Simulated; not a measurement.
# As2Li6, PBE: a self-consistent calculation at fixed positions

Program: an electronic-structure code (development build), plane waves with its own PAW datasets. The cell is a slab in vacuum. It was generated, and needn't be a real material.

## Input

Lengths are in Å, energies in eV and positions fractional. Keys for the starting density, mixing and convergence are left out.

```yaml
crystal:
  lattice:
    - [4.32816, 0.0, 0.0]
    - [-0.645271, -7.731527, 0.0]
    - [0.0, 0.0, 19.64030523]
  atoms:
    - { symbol: As, position: [0.021854, 0.245552, 0.49417162] }
    - { symbol: As, position: [0.551178, 0.723395, 0.4327835] }
    - { symbol: Li, position: [0.561493, 0.27308, 0.5672165] }
    - { symbol: Li, position: [0.55422, 0.759236, 0.56503009] }
    - { symbol: Li, position: [0.125409, 0.62392, 0.49851157] }
    - { symbol: Li, position: [0.648273, 0.09423, 0.45187422] }
    - { symbol: Li, position: [0.058944, 0.912371, 0.5057503] }
    - { symbol: Li, position: [0.58553, 0.416309, 0.43928178] }
kpoints:
  mp_grid: { grid: [4, 3, 1], shift: [0.5, 0.5, 0.0] }
magnetization:
  spin_polarized: false
scf:
  occupations: { method: fermi_dirac }
  lower_state_search: "off"
hamiltonian:
  pseudopotentials: { kind: paw }
  xc: pbe
efield:
  axis: 3
  dipole_correction: true
basis:
  ecutwfc: 420
```

## Result

- Free energy: -10941.1939 eV per cell, -1367.6492 eV per atom (its zero depends on the PAW datasets)
- Energy extrapolated to zero smearing: -10941.1554 eV per cell
- Valence electrons: 48
- k-points at the start of the run: 6
- Spin: not polarised

Electrons near each atom are the smooth valence density's integral over a sphere (radii in Å: As 1.40, Li 1.40). The spheres may overlap, only waves up to 11 Å⁻¹ are summed, and the values aren't ionic charges.

| Atom | Electrons |
|---|---|
| As 1 | 14.11 |
| As 2 | 13.92 |
| Li 3 | 2.56 |
| Li 4 | 2.52 |
| Li 5 | 2.83 |
| Li 6 | 3.00 |
| Li 7 | 2.67 |
| Li 8 | 2.72 |

Long-wave Fourier components of the smooth valence density, as its integral over the cell times exp(-iG·r), in electrons:

| h k l | d, Å | Re | Im |
|---|---|---|---|
| 0 0 1 | 19.640 | -45.3 | -6.25 |
| 0 0 2 | 9.820 | 37.8 | 11.2 |
| 0 1 0 | 7.731 | -1.88 | 0.29 |
| 0 1 1 | 7.194 | 5.92 | 1.91 |
| 0 1 -1 | 7.194 | -2.75 | -0.35 |
| 0 0 3 | 6.547 | -27.6 | -13.9 |
| 0 1 2 | 6.075 | -8.29 | -5.62 |
| 0 1 -2 | 6.075 | 6.70 | -1.65 |
| 0 1 3 | 4.996 | 8.41 | 9.77 |
| 0 1 -3 | 4.996 | -8.99 | 5.02 |
| 0 0 4 | 4.910 | 16.9 | 14.2 |
| 1 0 0 | 4.313 | -2.78 | 4.20 |
| 1 0 1 | 4.213 | 3.16 | 0.27 |
| 1 0 -1 | 4.213 | -0.51 | -7.43 |

This state isn't known to be the ground state.
